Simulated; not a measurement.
# CoF3K, PBE +U: a self-consistent calculation at fixed positions

Program: an electronic-structure code (development build), plane waves with its own PAW datasets. The cell is a known structure type with other elements put in, at an estimated volume. It was generated, and needn't be a real material.

## Input

Lengths are in Å, energies in eV and positions fractional. Keys for the starting density, mixing and convergence are left out.

```yaml
crystal:
  lattice:
    - [4.14930304, 0.0, 0.0]
    - [0.0, 4.14930304, 0.0]
    - [0.0, 0.0, 4.14930304]
  atoms:
    - { symbol: Co, position: [0.0, 0.0, 0.0], spin: 3.0 }
    - { symbol: F, position: [0.5, 0.0, 0.0] }
    - { symbol: F, position: [0.0, 0.5, 0.0] }
    - { symbol: F, position: [0.0, 0.0, 0.5] }
    - { symbol: K, position: [0.5, 0.5, 0.5] }
kpoints:
  mp_grid: { grid: [4, 4, 4], shift: [0.0, 0.0, 0.0] }
magnetization:
  spin_polarized: true
scf:
  occupations: { method: fermi_dirac }
hamiltonian:
  pseudopotentials: { kind: paw }
  xc: pbe
  hubbard:
    projectors: all-electron-ortho-atomic
    sites: [{ species: Co, l: d, u_eff: 5.34 }]
basis:
  ecutwfc: 420
```

## Result

- Free energy: -9091.0023 eV per cell, -1818.2005 eV per atom (its zero depends on the PAW datasets)
- Energy extrapolated to zero smearing: -9091.0023 eV per cell
- Valence electrons: 47
- k-points at the start of the run: 36 (the crystal's symmetry wasn't imposed)
- Spin: collinear
- Total spin moment of the cell: about 3.0 μB

Electrons near each atom are the smooth valence density's integral over a sphere (radii in Å: Co 1.39, F 0.96, K 1.40). The spheres may overlap, only waves up to 11 Å⁻¹ are summed, and the values aren't ionic charges. The spin moments are the program's own, from other spheres that don't overlap.

| Atom | Electrons | Spin moment, μB |
|---|---|---|
| Co 1 | 16.19 | 2.66 |
| F 2 | 6.72 | 0.04 |
| F 3 | 6.72 | 0.04 |
| F 4 | 6.72 | 0.04 |
| K 5 | 7.83 | 0.00 |

Eigenvalues of the Hubbard occupation matrices (spin up; spin down):

- Co 1 3d: 1.00 1.00 1.00 1.00 1.00; 0.03 0.07 0.07 1.00 1.00

Long-wave Fourier components of the smooth valence density, as its integral over the cell times exp(-iG·r), in electrons:

| h k l | d, Å | Re | Im |
|---|---|---|---|
| 0 0 1 | 4.149 | 13.9 | 0.00 |
| 0 1 0 | 4.149 | 13.9 | 0.00 |
| 1 0 0 | 4.149 | 13.9 | 0.00 |
| 0 1 1 | 2.934 | 11.8 | 0.00 |
| 0 1 -1 | 2.934 | 11.7 | 0.00 |
| 1 0 1 | 2.934 | 11.8 | 0.00 |
| 1 0 -1 | 2.934 | 11.7 | 0.00 |
| 1 1 0 | 2.934 | 11.8 | 0.00 |
| 1 -1 0 | 2.934 | 11.7 | 0.00 |
| 1 1 1 | 2.396 | -7.20 | 0.00 |
| 1 1 -1 | 2.396 | -7.23 | 0.00 |
| 1 -1 1 | 2.396 | -7.23 | 0.00 |
| 1 -1 -1 | 2.396 | -7.23 | 0.00 |
| 0 0 2 | 2.075 | 25.5 | 0.00 |

This state isn't known to be the ground state.
